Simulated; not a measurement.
# Si2Se4, HSE06: a self-consistent calculation at fixed positions

Program: an electronic-structure code (development build), plane waves with its own PAW datasets. The cell is a known structure type with other elements put in, at an estimated volume. It was generated, and needn't be a real material.

## Input

Lengths are in Å, energies in eV and positions fractional. Keys for the starting density, mixing and convergence are left out.

```yaml
crystal:
  lattice:
    - [5.511931, 0.0, 0.0]
    - [0.0, 5.511931, 0.0]
    - [0.0, 0.0, 3.515389]
  atoms:
    - { symbol: Si, position: [0.0, 0.0, 0.0] }
    - { symbol: Si, position: [0.5, 0.5, 0.5] }
    - { symbol: Se, position: [0.3052, 0.3052, 0.0] }
    - { symbol: Se, position: [0.1948, 0.8052, 0.5] }
    - { symbol: Se, position: [0.6948, 0.6948, 0.0] }
    - { symbol: Se, position: [0.8052, 0.1948, 0.5] }
kpoints:
  mp_grid: { grid: [2, 2, 4], shift: [0, 0, 0] }
magnetization:
  spin_polarized: false
scf:
  occupations: { method: fermi_dirac, width: 0.0257 }
hamiltonian:
  pseudopotentials: { kind: paw }
  xc: hse06
basis:
  ecutwfc: 420
```

## Result

The hybrid ran on the mesh above. Its free energy and density were then corrected to a 3×3×5 mesh, by adding the change that a PBE run showed between the two meshes.

- Free energy: -23154.2766 eV per cell, -3859.0461 eV per atom (its zero depends on the PAW datasets)
- Valence electrons: 72
- k-points at the start of the run: 9
- Spin: not polarised

Electrons near each atom are the smooth valence density's integral over a sphere (radii in Å: Si 1.40, Se 1.40). The spheres may overlap, only waves up to 11 Å⁻¹ are summed, and the values aren't ionic charges.

| Atom | Electrons |
|---|---|
| Si 1 | 3.98 |
| Si 2 | 3.98 |
| Se 3 | 15.34 |
| Se 4 | 15.34 |
| Se 5 | 15.34 |
| Se 6 | 15.34 |

Long-wave Fourier components of the smooth valence density, as its integral over the cell times exp(-iG·r), in electrons:

| h k l | d, Å | Re | Im |
|---|---|---|---|
| 1 1 0 | 3.897 | 9.16 | 0.00 |
| 1 -1 0 | 3.897 | 9.16 | 0.00 |
| 0 1 1 | 2.964 | -12.8 | 0.00 |
| 0 1 -1 | 2.964 | -12.8 | 0.00 |
| 1 0 1 | 2.964 | -12.8 | 0.00 |
| 1 0 -1 | 2.964 | -12.8 | 0.00 |
| 0 2 0 | 2.756 | -29.9 | 0.00 |
| 2 0 0 | 2.756 | -29.9 | 0.00 |
| 1 1 1 | 2.610 | -35.0 | 0.00 |
| 1 1 -1 | 2.610 | -35.0 | 0.00 |
| 1 -1 1 | 2.610 | 35.0 | 0.00 |
| 1 -1 -1 | 2.610 | 35.0 | 0.00 |
| 1 2 0 | 2.465 | 22.8 | 0.00 |
| 1 -2 0 | 2.465 | -22.8 | 0.00 |

This state isn't known to be the ground state.
